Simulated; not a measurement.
# P4Nb4Eu4, PBE: a self-consistent calculation at fixed positions

Program: an electronic-structure code (development build), plane waves with its own PAW datasets. The cell is a known structure type with other elements put in, then strained and with its atoms displaced. It was generated, and needn't be a real material.

## Input

Lengths are in Å, energies in eV and positions fractional. Keys for the starting density, mixing and convergence are left out.

```yaml
crystal:
  lattice:
    - [7.902084, -0.23776, 0.008155]
    - [-0.123284, 3.895383, -0.140972]
    - [0.009873, -0.329155, 9.486735]
  atoms:
    - { symbol: P, position: [0.23058, 0.193941, 0.633787] }
    - { symbol: P, position: [0.226571, 0.721096, 0.144579] }
    - { symbol: P, position: [0.756311, 0.243819, 0.872158] }
    - { symbol: P, position: [0.74152, 0.761082, 0.338886] }
    - { symbol: Nb, position: [0.099189, 0.228982, 0.944023] }
    - { symbol: Nb, position: [0.377771, 0.741065, 0.440532] }
    - { symbol: Nb, position: [0.617318, 0.249591, 0.563192] }
    - { symbol: Nb, position: [0.870026, 0.69848, 0.081734] }
    - { symbol: Eu, position: [0.013243, 0.229369, 0.321652] }
    - { symbol: Eu, position: [0.460626, 0.769282, 0.809061] }
    - { symbol: Eu, position: [0.525254, 0.238309, 0.17269] }
    - { symbol: Eu, position: [0.988862, 0.764698, 0.652292] }
kpoints:
  mp_grid: { grid: [3, 5, 2], shift: [0.0, 0.5, 0.0] }
magnetization:
  spin_polarized: false
scf:
  occupations: { method: fermi_dirac }
  lower_state_search: "off"
hamiltonian:
  pseudopotentials: { kind: paw }
  xc: pbe
basis:
  ecutwfc: 420
```

## Result

- Free energy: -56276.8033 eV per cell, -4689.7336 eV per atom (its zero depends on the PAW datasets)
- Energy extrapolated to zero smearing: -56275.1206 eV per cell
- Valence electrons: 140
- k-points at the start of the run: 16
- Spin: not polarised

Electrons near each atom are the smooth valence density's integral over a sphere (radii in Å: P 1.39, Nb 1.40, Eu 1.40). The spheres may overlap, only waves up to 11 Å⁻¹ are summed, and the values aren't ionic charges.

| Atom | Electrons |
|---|---|
| P 1 | 4.54 |
| P 2 | 4.39 |
| P 3 | 4.35 |
| P 4 | 4.49 |
| Nb 5 | 11.06 |
| Nb 6 | 11.07 |
| Nb 7 | 11.05 |
| Nb 8 | 11.18 |
| Eu 9 | 14.79 |
| Eu 10 | 14.72 |
| Eu 11 | 14.73 |
| Eu 12 | 14.83 |

Long-wave Fourier components of the smooth valence density, as its integral over the cell times exp(-iG·r), in electrons:

| h k l | d, Å | Re | Im |
|---|---|---|---|
| 0 0 1 | 9.469 | -2.91 | -2.87 |
| 1 0 0 | 7.891 | 2.14 | -0.02 |
| 1 0 -1 | 6.066 | -0.58 | 4.17 |
| 1 0 1 | 6.058 | 7.93 | -0.46 |
| 0 0 2 | 4.734 | -5.85 | -6.68 |
| 1 0 -2 | 4.062 | -8.09 | 1.11 |
| 1 0 2 | 4.057 | 14.2 | -0.88 |
| 2 0 0 | 3.945 | 37.5 | 0.48 |
| 0 1 0 | 3.883 | 3.65 | -0.24 |
| 0 1 -1 | 3.685 | 17.0 | -6.60 |
| 2 0 -1 | 3.643 | -3.37 | -0.45 |
| 2 0 1 | 3.640 | -0.65 | 0.87 |
| 1 -1 0 | 3.572 | -3.82 | -1.64 |
| 0 1 1 | 3.506 | -21.0 | -0.80 |

This state isn't known to be the ground state.
